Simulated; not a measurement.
# GdAs, PBEsol +U with spin-orbit coupling: a self-consistent calculation at fixed positions

Program: an electronic-structure code (development build), plane waves with its own PAW datasets. The cell is a known structure type with other elements put in, at an estimated volume, with no exact symmetry. It was generated, and needn't be a real material.

## Input

Lengths are in Å, energies in eV and positions fractional. Keys for the starting density, mixing and convergence are left out.

```yaml
crystal:
  lattice:
    - [0.0, 2.98052315, 2.98052315]
    - [2.98052315, 0.0, 2.98052315]
    - [2.98052315, 2.98052315, 0.0]
  atoms:
    - { symbol: Gd, position: [0.017506482, 0.006179985, 0.993922195] }
    - { symbol: As, position: [0.513761788, 0.49424746, 0.488902736] }
kpoints:
  mp_grid: { grid: [5, 5, 5], shift: [0.0, 0.0, 0.0] }
magnetization:
  noncollinear: true
  spin_orbit: true
scf:
  occupations: { method: fermi_dirac }
hamiltonian:
  pseudopotentials: { kind: paw_fr }
  xc: pbesol
  hubbard:
    projectors: all-electron-ortho-atomic
    sites: [{ species: Gd, l: f, u_eff: 2.67 }]
basis:
  ecutwfc: 420
```

## Result

- Free energy: -14046.9607 eV per cell, -7023.4803 eV per atom (its zero depends on the PAW datasets)
- Energy extrapolated to zero smearing: -14046.8988 eV per cell
- Valence electrons: 33
- k-points at the start of the run: 63
- Spin: spinor wavefunctions, with every site's spin moment under 0.01 μB

Electrons near each atom are the smooth valence density's integral over a sphere (radii in Å: Gd 1.40, As 1.40). The spheres may overlap, only waves up to 11 Å⁻¹ are summed, and the values aren't ionic charges.

| Atom | Electrons |
|---|---|
| Gd 1 | 15.76 |
| As 2 | 14.16 |

Eigenvalues of the Hubbard occupation matrices (spin and orbital together):

- Gd 1 4f: 0.01 0.01 0.01 0.01 0.01 0.01 0.70 0.70 0.99 0.99 0.99 0.99 1.00 1.00

Long-wave Fourier components of the smooth valence density, as the integral over the cell of the density times exp(-iG·r), in electrons:

| h k l | d, Å | Re | Im |
|---|---|---|---|
| 0 0 1 | 3.442 | 0.67 | -0.32 |
| 0 1 0 | 3.442 | 0.65 | -0.85 |
| 1 0 0 | 3.442 | 0.62 | -0.33 |
| 1 1 1 | 3.442 | 0.58 | -1.51 |
| 0 1 1 | 2.981 | 20.4 | 1.06 |
| 1 0 1 | 2.981 | 20.4 | -0.91 |
| 1 1 0 | 2.981 | 20.3 | -2.04 |
| 1 2 1 | 2.107 | 14.5 | -0.65 |
| 2 1 1 | 2.107 | 14.4 | -2.06 |
| 0 1 -1 | 2.107 | 14.6 | -0.80 |
| 1 0 -1 | 2.107 | 14.5 | -2.22 |
| 1 1 2 | 2.107 | 14.6 | 0.15 |
| 1 -1 0 | 2.107 | 14.5 | -1.42 |
| 0 1 2 | 1.797 | -0.69 | -0.90 |

A later search on this cell and these settings reached a state 3498 meV per atom lower, so the state above isn't the ground state.
